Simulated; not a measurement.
# Y2Ge2K2S8, PBE: a self-consistent calculation at fixed positions

Program: an electronic-structure code (development build), plane waves with its own PAW datasets. The cell is disordered. It was generated, and needn't be a real material.

## Input

Lengths are in Å, energies in eV and positions fractional. Keys for the starting density, mixing and convergence are left out.

```yaml
crystal:
  lattice:
    - [8.12225, 1.197536, 0.306261]
    - [0.271989, 6.88528, 0.455472]
    - [0.71141, -0.52684, 6.648549]
  atoms:
    - { symbol: "Y", position: [0.341119, 0.700703, 0.896759] }
    - { symbol: "Y", position: [0.999173, 0.095497, 0.310222] }
    - { symbol: Ge, position: [0.714408, 0.621194, 0.992977] }
    - { symbol: Ge, position: [0.93129, 0.662751, 0.25286] }
    - { symbol: K, position: [0.592122, 0.095406, 0.918117] }
    - { symbol: K, position: [0.593416, 0.436346, 0.433494] }
    - { symbol: S, position: [0.184768, 0.4396, 0.386035] }
    - { symbol: S, position: [0.936607, 0.537378, 0.667827] }
    - { symbol: S, position: [0.943988, 0.22037, 0.860307] }
    - { symbol: S, position: [0.140457, 0.384291, 0.027681] }
    - { symbol: S, position: [0.372465, 0.097898, 0.345401] }
    - { symbol: S, position: [0.026536, 0.872944, 0.706065] }
    - { symbol: S, position: [0.275399, 0.769201, 0.424771] }
    - { symbol: S, position: [0.291039, 0.275538, 0.685326] }
kpoints:
  mp_grid: { grid: [3, 3, 3], shift: [0.0, 0.0, 0.0] }
magnetization:
  spin_polarized: false
scf:
  occupations: { method: fermi_dirac }
  lower_state_search: "off"
hamiltonian:
  pseudopotentials: { kind: paw }
  xc: pbe
basis:
  ecutwfc: 420
```

## Result

- Free energy: -26579.1289 eV per cell, -1898.5092 eV per atom (its zero depends on the PAW datasets)
- Energy extrapolated to zero smearing: -26578.9857 eV per cell
- Valence electrons: 116
- k-points at the start of the run: 14
- Spin: not polarised

Electrons near each atom are the smooth valence density's integral over a sphere (radii in Å: Y 1.40, Ge 1.40, K 1.40, S 1.32). The spheres may overlap, only waves up to 11 Å⁻¹ are summed, and the values aren't ionic charges.

| Atom | Electrons |
|---|---|
| Y 1 | 8.63 |
| Y 2 | 8.65 |
| Ge 3 | 12.66 |
| Ge 4 | 12.67 |
| K 5 | 7.85 |
| K 6 | 7.85 |
| S 7 | 5.23 |
| S 8 | 5.11 |
| S 9 | 5.14 |
| S 10 | 5.23 |
| S 11 | 5.14 |
| S 12 | 5.12 |
| S 13 | 5.14 |
| S 14 | 5.17 |

Long-wave Fourier components of the smooth valence density, as the integral over the cell of the density times exp(-iG·r), in electrons:

| h k l | d, Å | Re | Im |
|---|---|---|---|
| 1 0 0 | 7.998 | 14.8 | -1.20 |
| 0 1 0 | 6.780 | -17.0 | 7.55 |
| 0 0 1 | 6.646 | 7.28 | -7.25 |
| 1 1 0 | 5.736 | -8.18 | -3.48 |
| 1 0 1 | 5.487 | -3.19 | 3.83 |
| 0 1 -1 | 4.829 | -6.55 | 4.92 |
| 1 0 -1 | 4.804 | -7.22 | 23.5 |
| 1 -1 0 | 4.747 | 4.76 | -11.8 |
| 0 1 1 | 4.668 | 1.43 | 10.9 |
| 1 1 1 | 4.495 | -8.65 | -0.69 |
| 1 1 -1 | 4.204 | -10.2 | -12.8 |
| 1 -1 1 | 4.067 | -11.8 | 3.12 |
| 2 0 0 | 3.999 | 5.02 | 2.75 |
| 2 1 0 | 3.771 | 0.13 | -5.01 |

This state isn't known to be the ground state.
